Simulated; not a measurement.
# O6Co2Nd2, a composed functional: a self-consistent calculation at fixed positions

Program: an electronic-structure code (development build), plane waves with its own PAW datasets. The cell is disordered. It was generated, and needn't be a real material.

## Input

Lengths are in Å, energies in eV and positions fractional. Keys for the starting density, mixing and convergence are left out.

```yaml
crystal:
  lattice:
    - [5.620754, 1.018894, -0.337074]
    - [-0.320174, 4.395786, -0.32853]
    - [-0.054637, 0.058659, 4.833941]
  atoms:
    - { symbol: O, position: [0.637929, 0.762292, 0.257085] }
    - { symbol: O, position: [0.204313, 0.617247, 0.677206] }
    - { symbol: O, position: [0.691796, 0.366033, 0.95503] }
    - { symbol: O, position: [0.80273, 0.019825, 0.387589] }
    - { symbol: O, position: [0.424876, 0.410829, 0.822318] }
    - { symbol: O, position: [0.728275, 0.013503, 0.055953] }
    - { symbol: Co, position: [0.646939, 0.735762, 0.727099] }
    - { symbol: Co, position: [0.909459, 0.433802, 0.291331] }
    - { symbol: Nd, position: [0.066724, 0.139727, 0.78738] }
    - { symbol: Nd, position: [0.419091, 0.320377, 0.317914] }
kpoints:
  mp_grid: { grid: [3, 4, 4], shift: [0.0, 0.0, 0.5] }
magnetization:
  spin_polarized: false
scf:
  occupations: { method: fermi_dirac }
  lower_state_search: standard
hamiltonian:
  pseudopotentials: { kind: paw }
  xc: { exchange: r2scan, correlation: pbe }
basis:
  ecutwfc: 500
```

## Result

- Free energy: -28340.4933 eV per cell, -2834.0493 eV per atom (its zero depends on the PAW datasets)
- Energy extrapolated to zero smearing: -28340.1227 eV per cell
- Valence electrons: 98
- k-points at the start of the run: 24
- Spin: not polarised

Electrons near each atom are the smooth valence density's integral over a sphere (radii in Å: O 0.95, Co 1.39, Nd 1.40). The spheres may overlap, only waves up to 11 Å⁻¹ are summed, and the values aren't ionic charges.

| Atom | Electrons |
|---|---|
| O 1 | 5.71 |
| O 2 | 5.68 |
| O 3 | 5.77 |
| O 4 | 5.69 |
| O 5 | 5.72 |
| O 6 | 5.72 |
| Co 7 | 16.64 |
| Co 8 | 16.83 |
| Nd 9 | 11.64 |
| Nd 10 | 11.65 |

Long-wave Fourier components of the smooth valence density, as its integral over the cell times exp(-iG·r), in electrons:

| h k l | d, Å | Re | Im |
|---|---|---|---|
| 1 0 0 | 5.677 | -3.54 | 23.0 |
| 0 0 1 | 4.816 | -2.14 | 1.44 |
| 0 1 0 | 4.386 | -13.8 | -6.25 |
| 1 0 -1 | 3.789 | -12.2 | 10.0 |
| 1 1 0 | 3.665 | -9.04 | -7.34 |
| 1 0 1 | 3.566 | 5.96 | -3.01 |
| 0 1 -1 | 3.334 | 17.8 | -10.7 |
| 1 -1 0 | 3.305 | 12.4 | 14.3 |
| 0 1 1 | 3.159 | -11.0 | 0.47 |
| 1 1 -1 | 3.044 | 0.85 | -7.62 |
| 2 0 0 | 2.838 | -2.92 | -4.56 |
| 1 1 1 | 2.804 | 10.2 | 5.93 |
| 1 -1 1 | 2.731 | -6.36 | 16.5 |
| 1 -1 -1 | 2.718 | 7.99 | -21.4 |

This state isn't known to be the ground state.
